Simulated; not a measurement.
# Pr2F2Er, PBE: a self-consistent calculation at fixed positions

Program: an electronic-structure code (development build), plane waves with its own PAW datasets. The cell is a known structure type with other elements put in, at an estimated volume. It was generated, and needn't be a real material.

## Input

Lengths are in Å, energies in eV and positions fractional. Keys for the starting density, mixing and convergence are left out.

```yaml
crystal:
  lattice:
    - [0.0, 3.987854, 0.0]
    - [3.987854, 0.0, 0.0]
    - [1.993927, 1.993927, -6.320673]
  atoms:
    - { symbol: Pr, position: [0.34094, 0.34094, 0.31812] }
    - { symbol: Pr, position: [0.65906, 0.65906, 0.68188] }
    - { symbol: F, position: [0.25, 0.75, 0.5] }
    - { symbol: F, position: [0.75, 0.25, 0.5] }
    - { symbol: Er, position: [0.0, 0.0, 0.0] }
kpoints:
  mp_grid: { grid: [5, 5, 3], shift: [0.0, 0.0, 0.5] }
magnetization:
  spin_polarized: false
scf:
  occupations: { method: gaussian, width: 0.2405 }
  lower_state_search: "off"
hamiltonian:
  pseudopotentials: { kind: paw }
  xc: pbe
basis:
  ecutwfc: 420
```

## Result

- Free energy: -27573.4648 eV per cell, -5514.6930 eV per atom (its zero depends on the PAW datasets)
- Energy extrapolated to zero smearing: -27572.9646 eV per cell
- Valence electrons: 62
- k-points at the start of the run: 24
- Spin: not polarised

Electrons near each atom are the smooth valence density's integral over a sphere (radii in Å: Pr 1.40, F 0.96, Er 1.40). The spheres may overlap, only waves up to 11 Å⁻¹ are summed, and the values aren't ionic charges.

| Atom | Electrons |
|---|---|
| Pr 1 | 10.64 |
| Pr 2 | 10.64 |
| F 3 | 6.81 |
| F 4 | 6.81 |
| Er 5 | 20.08 |

Long-wave Fourier components of the smooth valence density, as its integral over the cell times exp(-iG·r), in electrons:

| h k l | d, Å | Re | Im |
|---|---|---|---|
| 0 0 1 | 6.321 | -2.02 | 0.00 |
| 0 1 0 | 3.803 | 8.50 | 0.00 |
| 0 1 1 | 3.803 | 8.50 | 0.00 |
| 1 0 0 | 3.803 | 8.50 | 0.00 |
| 1 0 1 | 3.803 | 8.50 | 0.00 |
| 0 0 2 | 3.160 | 18.3 | 0.00 |
| 0 1 2 | 2.896 | 24.8 | 0.00 |
| 0 1 -1 | 2.896 | 24.8 | 0.00 |
| 1 0 2 | 2.896 | 24.8 | 0.00 |
| 1 0 -1 | 2.896 | 24.8 | 0.00 |
| 1 1 1 | 2.820 | 13.8 | 0.00 |
| 1 -1 0 | 2.820 | 13.8 | 0.00 |
| 1 1 0 | 2.575 | 19.2 | 0.00 |
| 1 1 2 | 2.575 | 19.2 | 0.00 |

This state isn't known to be the ground state.
